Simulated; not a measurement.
# Pd2Ni2Lu7, r2SCAN: a self-consistent calculation at fixed positions

Program: an electronic-structure code (development build), plane waves with its own PAW datasets. The cell is a known structure type with other elements put in, at an estimated volume. It was generated, and needn't be a real material.

## Input

Lengths are in Å, energies in eV and positions fractional. Keys for the starting density, mixing and convergence are left out.

```yaml
crystal:
  lattice:
    - [-1.831281, 7.237995, 4.498678]
    - [3.662562, 0.0, 0.0]
    - [1.831281, 7.237995, -4.498678]
  atoms:
    - { symbol: Pd, position: [0.3389, 0.3389, 0.6611] }
    - { symbol: Ni, position: [0.3048, 0.0684, 0.168] }
    - { symbol: Ni, position: [0.832, 0.0684, 0.6952] }
    - { symbol: Pd, position: [0.7335, 0.2335, 0.2665] }
    - { symbol: Lu, position: [0.0855, 0.7312, 0.6231] }
    - { symbol: Lu, position: [0.3769, 0.7312, 0.9145] }
    - { symbol: Lu, position: [0.0, 0.0, 0.0] }
    - { symbol: Lu, position: [0.716, 0.5823, 0.5514] }
    - { symbol: Lu, position: [0.4486, 0.5823, 0.284] }
    - { symbol: Lu, position: [0.6907, 0.376, 0.9387] }
    - { symbol: Lu, position: [0.0613, 0.376, 0.3093] }
kpoints:
  mp_grid: { grid: [3, 5, 3], shift: [0.5, 0.0, 0.5] }
magnetization:
  spin_polarized: false
scf:
  occupations: { method: gaussian, width: 0.0938 }
  lower_state_search: "off"
hamiltonian:
  pseudopotentials: { kind: paw }
  xc: r2scan
basis:
  ecutwfc: 500
```

## Result

- Free energy: -128872.7130 eV per cell, -11715.7012 eV per atom (its zero depends on the PAW datasets)
- Energy extrapolated to zero smearing: -128872.6953 eV per cell
- Valence electrons: 247
- k-points at the start of the run: 16
- Spin: not polarised

Electrons near each atom are the smooth valence density's integral over a sphere (radii in Å: Pd 1.40, Ni 1.38, Lu 1.40). The spheres may overlap, only waves up to 11 Å⁻¹ are summed, and the values aren't ionic charges.

| Atom | Electrons |
|---|---|
| Pd 1 | 17.34 |
| Ni 2 | 17.95 |
| Ni 3 | 17.95 |
| Pd 4 | 17.37 |
| Lu 5 | 22.93 |
| Lu 6 | 22.93 |
| Lu 7 | 22.76 |
| Lu 8 | 22.98 |
| Lu 9 | 22.98 |
| Lu 10 | 23.05 |
| Lu 11 | 23.05 |

Long-wave Fourier components of the smooth valence density, as its integral over the cell times exp(-iG·r), in electrons:

| h k l | d, Å | Re | Im |
|---|---|---|---|
| 0 0 1 | 7.642 | 4.75 | -1.34 |
| 1 0 0 | 7.642 | 4.75 | 1.34 |
| 1 0 1 | 7.238 | -26.1 | 0.00 |
| 1 0 -1 | 4.499 | 1.86 | -17.6 |
| 1 0 2 | 4.252 | 1.00 | 0.46 |
| 2 0 1 | 4.252 | 1.00 | -0.46 |
| 0 0 2 | 3.821 | -12.3 | -11.4 |
| 2 0 0 | 3.821 | -12.3 | 11.4 |
| 2 0 2 | 3.619 | 1.67 | 0.00 |
| 0 1 1 | 3.551 | 8.53 | 0.00 |
| 1 -1 0 | 3.551 | 8.53 | 0.00 |
| 0 1 0 | 3.392 | -23.2 | -6.84 |
| 1 -1 -1 | 3.392 | -23.2 | -6.83 |
| 0 1 2 | 3.072 | 8.92 | 4.51 |

This state isn't known to be the ground state.
